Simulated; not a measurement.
# S6TlCs3, r2SCAN: a self-consistent calculation at fixed positions

Program: an electronic-structure code (development build), plane waves with its own PAW datasets. The cell is a known structure type with other elements put in, at an estimated volume. It was generated, and needn't be a real material.

## Input

Lengths are in Å, energies in eV and positions fractional. Keys for the starting density, mixing and convergence are left out.

```yaml
crystal:
  lattice:
    - [0.0, 7.392402, 0.0]
    - [7.392402, 0.0, 0.0]
    - [3.696201, 3.696201, -5.247625]
  atoms:
    - { symbol: S, position: [0.0, 0.29, 0.0] }
    - { symbol: S, position: [0.29, 0.0, 0.0] }
    - { symbol: S, position: [0.0, 0.71, 0.0] }
    - { symbol: S, position: [0.71, 0.0, 0.0] }
    - { symbol: Tl, position: [0.0, 0.0, 0.0] }
    - { symbol: S, position: [0.21, 0.21, 0.58] }
    - { symbol: S, position: [0.79, 0.79, 0.42] }
    - { symbol: Cs, position: [0.5, 0.5, 0.0] }
    - { symbol: Cs, position: [0.75, 0.25, 0.5] }
    - { symbol: Cs, position: [0.25, 0.75, 0.5] }
kpoints:
  mp_grid: { grid: [3, 3, 4], shift: [0.5, 0.5, 0.0] }
magnetization:
  spin_polarized: false
scf:
  occupations: { method: fermi_dirac }
  lower_state_search: "off"
hamiltonian:
  pseudopotentials: { kind: paw }
  xc: r2scan
basis:
  ecutwfc: 500
```

## Result

- Free energy: -33944.8053 eV per cell, -3394.4805 eV per atom (its zero depends on the PAW datasets)
- Energy extrapolated to zero smearing: -33944.6593 eV per cell
- Valence electrons: 76
- k-points at the start of the run: 14
- Spin: not polarised

Electrons near each atom are the smooth valence density's integral over a sphere (radii in Å: S 1.32, Tl 1.40, Cs 1.40). The spheres may overlap, only waves up to 11 Å⁻¹ are summed, and the values aren't ionic charges.

| Atom | Electrons |
|---|---|
| S 1 | 5.48 |
| S 2 | 5.48 |
| S 3 | 5.48 |
| S 4 | 5.48 |
| Tl 5 | 12.83 |
| S 6 | 5.41 |
| S 7 | 5.41 |
| Cs 8 | 6.69 |
| Cs 9 | 6.75 |
| Cs 10 | 6.75 |

Long-wave Fourier components of the smooth valence density, as its integral over the cell times exp(-iG·r), in electrons:

| h k l | d, Å | Re | Im |
|---|---|---|---|
| 0 1 0 | 6.044 | 14.1 | 0.00 |
| 0 1 1 | 6.044 | 14.1 | 0.00 |
| 1 0 0 | 6.044 | 14.1 | 0.00 |
| 1 0 1 | 6.044 | 14.1 | 0.00 |
| 0 0 1 | 5.248 | 14.2 | 0.00 |
| 1 1 1 | 5.227 | 8.61 | 0.00 |
| 1 -1 0 | 5.227 | 8.61 | 0.00 |
| 1 1 0 | 3.703 | 11.2 | 0.00 |
| 1 1 2 | 3.703 | 11.2 | 0.00 |
| 1 -1 1 | 3.703 | 11.2 | 0.00 |
| 1 -1 -1 | 3.703 | 11.2 | 0.00 |
| 0 2 1 | 3.696 | 28.5 | 0.00 |
| 2 0 1 | 3.696 | 28.5 | 0.00 |
| 0 1 2 | 3.162 | 4.01 | 0.00 |

This state isn't known to be the ground state.
